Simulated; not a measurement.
# Pd2S2, r2SCAN +U: a self-consistent calculation at fixed positions

Program: an electronic-structure code (development build), plane waves with its own PAW datasets. The cell is a known structure type with other elements put in, at an estimated volume. It was generated, and needn't be a real material.

## Input

Lengths are in Å, energies in eV and positions fractional. Keys for the starting density, mixing and convergence are left out.

```yaml
crystal:
  lattice:
    - [5.24375764, 2.62187882, 2.62187882]
    - [2.62187882, 5.24375764, 2.62187882]
    - [2.62187882, 2.62187882, 5.24375764]
  symmetry: { detect: false, time_reversal: true }
  atoms:
    - { symbol: Pd, position: [0.0, 0.0, 0.0], spin: 2.0 }
    - { symbol: Pd, position: [0.5, 0.5, 0.5], spin: -2.0 }
    - { symbol: S, position: [0.25, 0.25, 0.25] }
    - { symbol: S, position: [0.75, 0.75, 0.75] }
kpoints:
  mp_grid: { grid: [6, 6, 6], shift: [0.5, 0.5, 0.5] }
magnetization:
  spin_polarized: true
scf:
  occupations: { method: fermi_dirac, width: 0.0195 }
hamiltonian:
  pseudopotentials: { kind: paw }
  xc: r2scan
  hubbard:
    projectors: all-electron-ortho-atomic
    sites: [{ species: Pd, l: d, u_eff: 1.3 }]
basis:
  ecutwfc: 500
```

## Result

- Free energy: -15782.8003 eV per cell, -3945.7001 eV per atom (its zero depends on the PAW datasets)
- Energy extrapolated to zero smearing: -15782.7991 eV per cell
- Valence electrons: 48
- k-points at the start of the run: 108
- Spin: collinear
- Total spin moment of the cell: about 0.0 μB

Electrons near each atom are the smooth valence density's integral over a sphere (radii in Å: Pd 1.40, S 1.32). The spheres may overlap, only waves up to 11 Å⁻¹ are summed, and the values aren't ionic charges. The spin moments are the program's own, from other spheres that don't overlap.

| Atom | Electrons | Spin moment, μB |
|---|---|---|
| Pd 1 | 17.08 | 0.34 |
| Pd 2 | 17.08 | -0.34 |
| S 3 | 5.22 | 0.00 |
| S 4 | 5.22 | 0.00 |

Long-wave Fourier components of the smooth valence density, as the integral over the cell of the density times exp(-iG·r), in electrons:

| h k l | d, Å | Re | Im |
|---|---|---|---|
| 0 1 1 | 3.027 | 18.2 | 0.00 |
| 1 0 1 | 3.027 | 18.2 | 0.00 |
| 1 1 0 | 3.027 | 18.2 | 0.00 |
| 2 2 2 | 3.027 | 18.2 | 0.00 |
| 1 1 2 | 2.622 | 24.5 | 0.00 |
| 1 2 1 | 2.622 | 24.5 | 0.00 |
| 2 1 1 | 2.622 | 24.5 | 0.00 |
| 0 1 -1 | 1.854 | 14.2 | 0.00 |
| 1 0 -1 | 1.854 | 14.2 | 0.00 |
| 3 3 2 | 1.854 | 14.2 | 0.00 |
| 1 -1 0 | 1.854 | 14.2 | 0.00 |
| 3 2 3 | 1.854 | 14.2 | 0.00 |
| 2 3 3 | 1.854 | 14.2 | 0.00 |
| 0 0 2 | 1.581 | 9.47 | 0.00 |

This state isn't known to be the ground state.
